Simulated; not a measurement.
# Lu3Pd3Tl3, PBE: a self-consistent calculation at fixed positions

Program: an electronic-structure code (development build), plane waves with its own PAW datasets. The cell is a known structure type with other elements put in, then strained and with its atoms displaced. It was generated, and needn't be a real material.

## Input

Lengths are in Å, energies in eV and positions fractional. Keys for the starting density, mixing and convergence are left out.

```yaml
crystal:
  lattice:
    - [3.719228, 6.528459, -0.153643]
    - [-3.858179, 6.608683, -0.262717]
    - [0.053066, -0.116952, 3.903911]
  atoms:
    - { symbol: Lu, position: [0.587021, 0.426653, 0.501144] }
    - { symbol: Lu, position: [0.424409, 0.999031, 0.493997] }
    - { symbol: Lu, position: [0.002071, 0.590887, 0.491872] }
    - { symbol: Pd, position: [0.004533, 0.996098, 0.483597] }
    - { symbol: Tl, position: [0.237631, 0.763157, 0.995966] }
    - { symbol: Tl, position: [0.758723, 0.996808, 0.014042] }
    - { symbol: Tl, position: [0.001921, 0.248502, 0.994769] }
    - { symbol: Pd, position: [0.346576, 0.323544, 0.976535] }
    - { symbol: Pd, position: [0.661195, 0.683889, 0.01808] }
kpoints:
  mp_grid: { grid: [3, 3, 5], shift: [0.5, 0.0, 0.0] }
magnetization:
  spin_polarized: false
scf:
  occupations: { method: fermi_dirac }
  lower_state_search: "off"
hamiltonian:
  pseudopotentials: { kind: paw }
  xc: pbe
basis:
  ecutwfc: 420
```

## Result

- Free energy: -99452.8193 eV per cell, -11050.3133 eV per atom (its zero depends on the PAW datasets)
- Energy extrapolated to zero smearing: -99452.7278 eV per cell
- Valence electrons: 168
- k-points at the start of the run: 23
- Spin: not polarised

Electrons near each atom are the smooth valence density's integral over a sphere (radii in Å: Lu 1.40, Pd 1.40, Tl 1.40). The spheres may overlap, only waves up to 11 Å⁻¹ are summed, and the values aren't ionic charges.

| Atom | Electrons |
|---|---|
| Lu 1 | 22.76 |
| Lu 2 | 22.82 |
| Lu 3 | 22.78 |
| Pd 4 | 17.59 |
| Tl 5 | 11.52 |
| Tl 6 | 11.53 |
| Tl 7 | 11.46 |
| Pd 8 | 17.32 |
| Pd 9 | 17.37 |

Long-wave Fourier components of the smooth valence density, as its integral over the cell times exp(-iG·r), in electrons:

| h k l | d, Å | Re | Im |
|---|---|---|---|
| 0 1 0 | 6.616 | -2.01 | 3.23 |
| 1 1 0 | 6.558 | -5.58 | 0.75 |
| 1 0 0 | 6.503 | -5.83 | 0.97 |
| 0 0 1 | 3.897 | -18.6 | -2.81 |
| 1 2 0 | 3.820 | 5.76 | -18.3 |
| 1 -1 0 | 3.787 | 9.66 | -20.2 |
| 2 1 0 | 3.754 | 12.3 | 19.2 |
| 1 1 -1 | 3.444 | -2.91 | 0.22 |
| 0 1 -1 | 3.441 | -5.21 | 0.51 |
| 1 0 -1 | 3.353 | -7.35 | 1.54 |
| 1 0 1 | 3.332 | -0.92 | -2.10 |
| 0 2 0 | 3.308 | 25.4 | 0.97 |
| 0 1 1 | 3.281 | 2.15 | -3.93 |
| 2 2 0 | 3.279 | 28.7 | -3.37 |

This state isn't known to be the ground state.
